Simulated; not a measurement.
# Hg2Cs4Se4, a composed functional: a self-consistent calculation at fixed positions

Program: an electronic-structure code (development build), plane waves with its own PAW datasets. The cell matches entry 4349600 of the Crystallography Open Database, at 1.049 times its volume per atom.

## Input

Lengths are in Å, energies in eV and positions fractional. Keys for the starting density, mixing and convergence are left out.

```yaml
crystal:
  lattice:
    - [8.31579594, 0.0, 0.0]
    - [0.0, 10.49540437, 0.0]
    - [0.0, 0.0, 4.78654325]
  atoms:
    - { symbol: Hg, position: [0.5, 0.5, 0.0] }
    - { symbol: Hg, position: [0.0, 0.0, 0.0] }
    - { symbol: Cs, position: [0.39222, 0.83311, 0.5] }
    - { symbol: Cs, position: [0.60778, 0.16689, 0.5] }
    - { symbol: Cs, position: [0.89222, 0.66689, 0.5] }
    - { symbol: Cs, position: [0.10778, 0.33311, 0.5] }
    - { symbol: Se, position: [0.23025, 0.59445, 0.0] }
    - { symbol: Se, position: [0.76975, 0.40555, 0.0] }
    - { symbol: Se, position: [0.73025, 0.90555, 0.0] }
    - { symbol: Se, position: [0.26975, 0.09445, 0.0] }
kpoints:
  mp_grid: { grid: [2, 2, 4], shift: [0.0, 0.5, 0.0] }
magnetization:
  spin_polarized: false
scf:
  occupations: { method: fermi_dirac }
  lower_state_search: "off"
hamiltonian:
  pseudopotentials: { kind: paw }
  xc: { exchange: { rpbe: 0.57, slater: 0.43 }, correlation: lda }
basis:
  ecutwfc: 420
```

## Result

- Free energy: -71904.3525 eV per cell, -7190.4352 eV per atom (its zero depends on the PAW datasets)
- Energy extrapolated to zero smearing: -71904.3524 eV per cell
- Valence electrons: 140
- k-points at the start of the run: 6
- Spin: not polarised

Electrons near each atom are the smooth valence density's integral over a sphere (radii in Å: Hg 1.40, Cs 1.40, Se 1.40). The spheres may overlap, only waves up to 11 Å⁻¹ are summed, and the values aren't ionic charges.

| Atom | Electrons |
|---|---|
| Hg 1 | 18.68 |
| Hg 2 | 18.68 |
| Cs 3 | 6.71 |
| Cs 4 | 6.71 |
| Cs 5 | 6.71 |
| Cs 6 | 6.71 |
| Se 7 | 15.03 |
| Se 8 | 15.03 |
| Se 9 | 15.03 |
| Se 10 | 15.03 |

Long-wave Fourier components of the smooth valence density, as its integral over the cell times exp(-iG·r), in electrons:

| h k l | d, Å | Re | Im |
|---|---|---|---|
| 1 1 0 | 6.518 | 18.9 | 0.00 |
| 1 -1 0 | 6.518 | 18.9 | 0.00 |
| 0 2 0 | 5.248 | 42.9 | 0.00 |
| 0 0 1 | 4.787 | 65.1 | 0.00 |
| 1 2 0 | 4.438 | -38.0 | 0.00 |
| 1 -2 0 | 4.438 | 38.0 | 0.00 |
| 2 0 0 | 4.158 | -16.1 | 0.00 |
| 2 1 0 | 3.866 | -8.58 | 0.00 |
| 2 -1 0 | 3.866 | 8.58 | 0.00 |
| 1 1 1 | 3.858 | 31.4 | 0.00 |
| 1 1 -1 | 3.858 | 31.4 | 0.00 |
| 1 -1 1 | 3.858 | 31.4 | 0.00 |
| 1 -1 -1 | 3.858 | 31.4 | 0.00 |
| 0 2 1 | 3.536 | 54.1 | 0.00 |

This state isn't known to be the ground state.
